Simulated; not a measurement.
# Li3YbBi2, PBE: a self-consistent calculation at fixed positions

Program: an electronic-structure code (development build), plane waves with its own PAW datasets. The cell is a known structure type with other elements put in, then strained and with its atoms displaced. It was generated, and needn't be a real material.

## Input

Lengths are in Å, energies in eV and positions fractional. Keys for the starting density, mixing and convergence are left out.

```yaml
crystal:
  lattice:
    - [4.514093, 0.019624, -0.004757]
    - [-2.240052, 3.81042, 0.006408]
    - [-0.007531, 0.007366, 7.096984]
  atoms:
    - { symbol: Li, position: [0.366469, 0.683952, 0.630969] }
    - { symbol: Li, position: [0.706933, 0.345637, 0.366793] }
    - { symbol: Li, position: [0.966707, 0.009497, 0.511116] }
    - { symbol: Yb, position: [0.948356, 0.963483, 0.040638] }
    - { symbol: Bi, position: [0.378326, 0.692532, 0.252439] }
    - { symbol: Bi, position: [0.654621, 0.253681, 0.773848] }
kpoints:
  mp_grid: { grid: [5, 5, 3], shift: [0.5, 0.0, 0.5] }
magnetization:
  spin_polarized: false
scf:
  occupations: { method: fermi_dirac }
  lower_state_search: "off"
hamiltonian:
  pseudopotentials: { kind: paw }
  xc: pbe
basis:
  ecutwfc: 420
```

## Result

- Free energy: -39204.6362 eV per cell, -6534.1060 eV per atom (its zero depends on the PAW datasets)
- Energy extrapolated to zero smearing: -39204.5613 eV per cell
- Valence electrons: 63
- k-points at the start of the run: 38
- Spin: not polarised

Electrons near each atom are the smooth valence density's integral over a sphere (radii in Å: Li 1.40, Yb 1.40, Bi 1.40). The spheres may overlap, only waves up to 11 Å⁻¹ are summed, and the values aren't ionic charges.

| Atom | Electrons |
|---|---|
| Li 1 | 3.01 |
| Li 2 | 2.95 |
| Li 3 | 2.69 |
| Yb 4 | 22.14 |
| Bi 5 | 13.18 |
| Bi 6 | 13.05 |

Long-wave Fourier components of the smooth valence density, as its integral over the cell times exp(-iG·r), in electrons:

| h k l | d, Å | Re | Im |
|---|---|---|---|
| 0 0 1 | 7.097 | 16.9 | -5.54 |
| 1 0 0 | 3.901 | 4.79 | 8.26 |
| 1 -1 0 | 3.872 | 6.23 | 6.07 |
| 0 1 0 | 3.820 | 14.4 | 3.67 |
| 0 0 2 | 3.549 | -1.04 | -6.01 |
| 1 0 -1 | 3.420 | 24.5 | 9.14 |
| 1 0 1 | 3.418 | 5.13 | 2.79 |
| 1 -1 -1 | 3.403 | 4.04 | 7.62 |
| 1 -1 1 | 3.394 | 26.8 | -7.64 |
| 0 1 1 | 3.367 | 31.4 | 1.43 |
| 0 1 -1 | 3.361 | 0.22 | 3.35 |
| 1 0 -2 | 2.626 | 24.7 | 11.6 |
| 1 0 2 | 2.624 | 20.7 | -3.92 |
| 1 -1 -2 | 2.620 | 18.0 | 8.95 |

This state isn't known to be the ground state.
